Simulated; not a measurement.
# Ge4NdRh4, a composed functional: a self-consistent calculation at fixed positions

Program: an electronic-structure code (development build), plane waves with its own PAW datasets. The cell is a crystal's, with a point defect. It was generated, and needn't be a real material.

## Input

Lengths are in Å, energies in eV and positions fractional. Keys for the starting density, mixing and convergence are left out.

```yaml
crystal:
  lattice:
    - [-2.08204, 2.109352, 5.294345]
    - [4.182167, 0.03981, -0.008767]
    - [0.079619, 8.52529, -0.003334]
  atoms:
    - { symbol: Ge, position: [0.742191, 0.382602, 0.311635] }
    - { symbol: Ge, position: [0.751551, 0.376185, 0.814159] }
    - { symbol: Ge, position: [0.242529, 0.622812, 0.15908] }
    - { symbol: Ge, position: [0.161112, 0.557114, 0.720199] }
    - { symbol: Nd, position: [0.034654, 0.015425, 0.493094] }
    - { symbol: Rh, position: [0.471405, 0.216386, 0.636296] }
    - { symbol: Rh, position: [0.518722, 0.239841, 0.13385] }
    - { symbol: Rh, position: [0.507366, 0.727838, 0.893919] }
    - { symbol: Rh, position: [0.501362, 0.764323, 0.3914] }
kpoints:
  mp_grid: { grid: [4, 5, 3], shift: [0.5, 0.5, 0.5] }
magnetization:
  spin_polarized: false
scf:
  occupations: { method: fermi_dirac }
  lower_state_search: "off"
hamiltonian:
  pseudopotentials: { kind: paw }
  xc: { exchange: { rpbe: 0.32, rpw86: 0.68 }, correlation: lda }
basis:
  ecutwfc: 420
```

## Result

- Free energy: -50802.4937 eV per cell, -5644.7215 eV per atom (its zero depends on the PAW datasets)
- Energy extrapolated to zero smearing: -50802.2331 eV per cell
- Valence electrons: 138
- k-points at the start of the run: 30
- Spin: not polarised

Electrons near each atom are the smooth valence density's integral over a sphere (radii in Å: Ge 1.40, Nd 1.40, Rh 1.40). The spheres may overlap, only waves up to 11 Å⁻¹ are summed, and the values aren't ionic charges.

| Atom | Electrons |
|---|---|
| Ge 1 | 13.31 |
| Ge 2 | 13.45 |
| Ge 3 | 13.23 |
| Ge 4 | 13.18 |
| Nd 5 | 11.50 |
| Rh 6 | 16.23 |
| Rh 7 | 16.33 |
| Rh 8 | 16.38 |
| Rh 9 | 16.27 |

Long-wave Fourier components of the smooth valence density, as its integral over the cell times exp(-iG·r), in electrons:

| h k l | d, Å | Re | Im |
|---|---|---|---|
| 0 0 1 | 7.909 | -7.01 | 1.23 |
| 1 0 1 | 5.433 | -8.52 | 7.42 |
| 1 0 0 | 5.291 | -41.0 | -0.53 |
| 0 0 2 | 3.954 | -19.3 | 1.93 |
| 1 0 2 | 3.952 | -29.9 | -5.82 |
| 1 -1 0 | 3.894 | -24.4 | -3.11 |
| 0 1 0 | 3.883 | -22.7 | -4.26 |
| 1 0 -1 | 3.792 | -11.4 | -4.97 |
| 0 1 1 | 3.721 | -10.9 | -0.17 |
| 1 -1 1 | 3.672 | -10.1 | 4.49 |
| 1 -1 -1 | 3.339 | -8.50 | 3.14 |
| 0 1 -1 | 3.290 | -15.3 | 7.10 |
| 0 1 2 | 3.013 | 2.19 | 6.99 |
| 1 -1 2 | 2.957 | 2.95 | 12.2 |

This state isn't known to be the ground state.
